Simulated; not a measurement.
# Zr2Se2Ge2, PBEsol with spin-orbit coupling: a self-consistent calculation at fixed positions

Program: an electronic-structure code (development build), plane waves with its own PAW datasets. The cell is a known structure type with other elements put in, then strained and with its atoms displaced. It was generated, and needn't be a real material.

## Input

Lengths are in Å, energies in eV and positions fractional. Keys for the starting density, mixing and convergence are left out.

```yaml
crystal:
  lattice:
    - [3.707836, 0.030314, -0.020076]
    - [0.030314, 3.675439, -0.048909]
    - [-0.045078, -0.109822, 8.384599]
  atoms:
    - { symbol: Zr, position: [0.044918, 0.503232, 0.245707] }
    - { symbol: Zr, position: [0.483927, 0.005901, 0.758578] }
    - { symbol: Se, position: [0.994321, 0.493555, 0.623501] }
    - { symbol: Se, position: [0.516434, 0.968958, 0.367301] }
    - { symbol: Ge, position: [0.999193, 0.00882, 0.996706] }
    - { symbol: Ge, position: [0.520327, 0.453558, 0.008944] }
kpoints:
  mp_grid: { grid: [5, 5, 2], shift: [0.5, 0.0, 0.5] }
magnetization:
  noncollinear: true
  spin_orbit: true
scf:
  occupations: { method: fermi_dirac }
hamiltonian:
  pseudopotentials: { kind: paw_fr }
  xc: pbesol
total_charge: 1
basis:
  ecutwfc: 420
```

## Result

- Free energy: -27634.0573 eV per cell, -4605.6762 eV per atom (its zero depends on the PAW datasets)
- Energy extrapolated to zero smearing: -27634.0079 eV per cell
- Valence electrons: 83
- k-points at the start of the run: 25
- Spin: spinor wavefunctions, with every site's spin moment under 0.01 μB

Electrons near each atom are the smooth valence density's integral over a sphere (radii in Å: Zr 1.40, Se 1.40, Ge 1.40). The spheres may overlap, only waves up to 11 Å⁻¹ are summed, and the values aren't ionic charges.

| Atom | Electrons |
|---|---|
| Zr 1 | 9.99 |
| Zr 2 | 9.93 |
| Se 3 | 14.95 |
| Se 4 | 14.97 |
| Ge 5 | 13.24 |
| Ge 6 | 13.26 |

Long-wave Fourier components of the smooth valence density, as its integral over the cell times exp(-iG·r), in electrons:

| h k l | d, Å | Re | Im |
|---|---|---|---|
| 0 0 1 | 8.382 | 6.32 | -1.08 |
| 0 0 2 | 4.191 | 5.54 | -0.43 |
| 1 0 0 | 3.707 | -0.09 | 0.34 |
| 0 1 0 | 3.674 | 0.20 | -1.95 |
| 1 0 -1 | 3.404 | -0.08 | -4.39 |
| 0 1 -1 | 3.398 | -1.03 | -2.21 |
| 1 0 1 | 3.377 | -1.13 | 4.74 |
| 0 1 1 | 3.333 | 3.48 | -7.39 |
| 0 1 -2 | 2.800 | 1.96 | -26.2 |
| 0 0 3 | 2.794 | 32.2 | 0.43 |
| 1 0 -2 | 2.791 | 2.06 | 23.3 |
| 1 0 2 | 2.763 | 0.87 | -16.8 |
| 0 1 2 | 2.728 | -3.32 | 19.1 |
| 1 1 0 | 2.631 | -11.6 | 0.53 |

This state isn't known to be the ground state.
